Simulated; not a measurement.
# Lu, r2SCAN: a self-consistent calculation at fixed positions

Program: an electronic-structure code (development build), plane waves with its own PAW datasets. The cell is a known structure type with other elements put in, at an estimated volume. It was generated, and needn't be a real material.

## Input

Lengths are in Å, energies in eV and positions fractional. Keys for the starting density, mixing and convergence are left out.

```yaml
crystal:
  lattice:
    - [0.0, 2.560906, 2.560906]
    - [2.560906, 0.0, 2.560906]
    - [2.560906, 2.560906, 0.0]
  atoms:
    - { symbol: Lu, position: [0.0, 0.0, 0.0] }
kpoints:
  mp_grid: { grid: [6, 6, 6], shift: [0.0, 0.0, 0.0] }
magnetization:
  spin_polarized: false
scf:
  occupations: { method: fermi_dirac }
  lower_state_search: "off"
hamiltonian:
  pseudopotentials: { kind: paw }
  xc: r2scan
basis:
  ecutwfc: 500
```

## Result

- Free energy: -14743.6027 eV per cell, -14743.6027 eV per atom (its zero depends on the PAW datasets)
- Energy extrapolated to zero smearing: -14743.5797 eV per cell
- Valence electrons: 25
- k-points at the start of the run: 16
- Spin: not polarised

Electrons near each atom are the smooth valence density's integral over a sphere (radii in Å: Lu 1.40). The spheres may overlap, only waves up to 11 Å⁻¹ are summed, and the values aren't ionic charges.

| Atom | Electrons |
|---|---|
| Lu 1 | 22.71 |

Long-wave Fourier components of the smooth valence density, as its integral over the cell times exp(-iG·r), in electrons:

| h k l | d, Å | Re | Im |
|---|---|---|---|
| 0 0 1 | 2.957 | 16.9 | 0.00 |
| 0 1 0 | 2.957 | 16.9 | 0.00 |
| 1 0 0 | 2.957 | 16.9 | 0.00 |
| 1 1 1 | 2.957 | 16.9 | 0.00 |
| 0 1 1 | 2.561 | 15.5 | 0.00 |
| 1 0 1 | 2.561 | 15.5 | 0.00 |
| 1 1 0 | 2.561 | 15.5 | 0.00 |
| 0 1 -1 | 1.811 | 11.3 | 0.00 |
| 1 0 -1 | 1.811 | 11.3 | 0.00 |
| 1 1 2 | 1.811 | 11.3 | 0.00 |
| 1 2 1 | 1.811 | 11.3 | 0.00 |
| 1 -1 0 | 1.811 | 11.3 | 0.00 |
| 2 1 1 | 1.811 | 11.3 | 0.00 |
| 0 1 2 | 1.544 | 9.01 | 0.00 |

This state isn't known to be the ground state.
